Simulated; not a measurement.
# YbCd2O4, a composed functional: a self-consistent calculation at fixed positions

Program: an electronic-structure code (development build), plane waves with its own PAW datasets. The cell is a known structure type with other elements put in, at an estimated volume. It was generated, and needn't be a real material.

## Input

Lengths are in Å, energies in eV and positions fractional. Keys for the starting density, mixing and convergence are left out.

```yaml
crystal:
  lattice:
    - [3.838075, 0.0, 0.0]
    - [-1.919037, 3.323873, 0.0]
    - [-1.919037, 1.107954, 9.277288]
  atoms:
    - { symbol: Yb, position: [0.0, 0.0, 0.0] }
    - { symbol: Cd, position: [0.215, 0.785, 0.645] }
    - { symbol: Cd, position: [0.785, 0.215, 0.355] }
    - { symbol: O, position: [0.2925, 0.7075, 0.8775] }
    - { symbol: O, position: [0.7075, 0.2925, 0.1225] }
    - { symbol: O, position: [0.1292, 0.8708, 0.3876] }
    - { symbol: O, position: [0.8708, 0.1292, 0.6124] }
kpoints:
  mp_grid: { grid: [5, 5, 2], shift: [0.0, 0.0, 0.0] }
magnetization:
  spin_polarized: false
scf:
  occupations: { method: fermi_dirac }
  lower_state_search: "off"
hamiltonian:
  pseudopotentials: { kind: paw }
  xc: { exchange: { pbe: 0.53, b88: 0.47 }, correlation: vwn5 }
basis:
  ecutwfc: 420
```

## Result

- Free energy: -32835.1815 eV per cell, -4690.7402 eV per atom (its zero depends on the PAW datasets)
- Energy extrapolated to zero smearing: -32835.0087 eV per cell
- Valence electrons: 88
- k-points at the start of the run: 18
- Spin: not polarised

Electrons near each atom are the smooth valence density's integral over a sphere (radii in Å: Yb 1.40, Cd 1.40, O 0.95). The spheres may overlap, only waves up to 11 Å⁻¹ are summed, and the values aren't ionic charges.

| Atom | Electrons |
|---|---|
| Yb 1 | 21.79 |
| Cd 2 | 18.75 |
| Cd 3 | 18.75 |
| O 4 | 5.59 |
| O 5 | 5.59 |
| O 6 | 5.56 |
| O 7 | 5.56 |

Long-wave Fourier components of the smooth valence density, as its integral over the cell times exp(-iG·r), in electrons:

| h k l | d, Å | Re | Im |
|---|---|---|---|
| 0 0 1 | 9.277 | -1.06 | 0.00 |
| 0 0 2 | 4.639 | 13.6 | 0.00 |
| 0 1 0 | 3.300 | 27.5 | 0.00 |
| 1 0 0 | 3.300 | 27.5 | 0.00 |
| 1 -1 -1 | 3.300 | 27.5 | 0.00 |
| 0 1 1 | 3.233 | -17.2 | 0.00 |
| 1 -1 0 | 3.233 | -17.2 | 0.00 |
| 1 0 -1 | 3.233 | -17.2 | 0.00 |
| 0 0 3 | 3.092 | 40.4 | 0.00 |
| 0 1 -1 | 2.999 | 28.9 | 0.00 |
| 1 -1 -2 | 2.999 | 28.9 | 0.00 |
| 1 0 1 | 2.999 | 28.9 | 0.00 |
| 0 1 2 | 2.854 | 25.2 | 0.00 |
| 1 0 -2 | 2.854 | 25.2 | 0.00 |

This state isn't known to be the ground state.
